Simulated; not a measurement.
# InAu2Tb, PBE: a self-consistent calculation at fixed positions

Program: an electronic-structure code (development build), plane waves with its own PAW datasets. The cell is a known structure type with other elements put in, then strained and with its atoms displaced. It was generated, and needn't be a real material.

## Input

Lengths are in Å, energies in eV and positions fractional. Keys for the starting density, mixing and convergence are left out.

```yaml
crystal:
  lattice:
    - [0.01557, 3.349008, 3.69137]
    - [3.418528, 0.052587, 3.654353]
    - [3.490302, 3.383764, -0.019186]
  atoms:
    - { symbol: In, position: [0.977833, 0.953525, 0.01161] }
    - { symbol: Au, position: [0.23889, 0.265573, 0.250558] }
    - { symbol: Au, position: [0.725135, 0.76378, 0.776344] }
    - { symbol: Tb, position: [0.569411, 0.462601, 0.49851] }
kpoints:
  mp_grid: { grid: [5, 5, 5], shift: [0.0, 0.5, 0.5] }
magnetization:
  spin_polarized: false
scf:
  occupations: { method: fermi_dirac }
  lower_state_search: "off"
hamiltonian:
  pseudopotentials: { kind: paw }
  xc: pbe
basis:
  ecutwfc: 420
```

## Result

- Free energy: -41837.2666 eV per cell, -10459.3167 eV per atom (its zero depends on the PAW datasets)
- Energy extrapolated to zero smearing: -41836.8406 eV per cell
- Valence electrons: 70
- k-points at the start of the run: 63
- Spin: not polarised

Electrons near each atom are the smooth valence density's integral over a sphere (radii in Å: In 1.40, Au 1.40, Tb 1.40). The spheres may overlap, only waves up to 11 Å⁻¹ are summed, and the values aren't ionic charges.

| Atom | Electrons |
|---|---|
| In 1 | 11.52 |
| Au 2 | 17.92 |
| Au 3 | 17.90 |
| Tb 4 | 16.98 |

Long-wave Fourier components of the smooth valence density, as the integral over the cell of the density times exp(-iG·r), in electrons:

| h k l | d, Å | Re | Im |
|---|---|---|---|
| 0 0 1 | 4.069 | -2.41 | -1.00 |
| 1 1 1 | 4.042 | -5.96 | 6.03 |
| 1 0 0 | 4.010 | -4.67 | 7.10 |
| 0 1 0 | 3.956 | -4.82 | -0.59 |
| 1 1 0 | 3.682 | -6.20 | 0.43 |
| 0 1 1 | 3.445 | -5.00 | 9.57 |
| 1 0 1 | 3.339 | -5.93 | -5.42 |
| 1 0 -1 | 2.536 | 34.5 | 0.85 |
| 1 2 1 | 2.496 | 34.0 | 1.18 |
| 2 1 1 | 2.480 | 32.6 | -1.88 |
| 0 1 -1 | 2.467 | 34.3 | 4.23 |
| 1 1 2 | 2.429 | 33.7 | -2.80 |
| 1 -1 0 | 2.368 | 30.9 | -3.03 |
| 1 1 -1 | 2.197 | -5.86 | 4.21 |

This state isn't known to be the ground state. Spin polarisation was switched off, and a magnetic state may lie much lower.
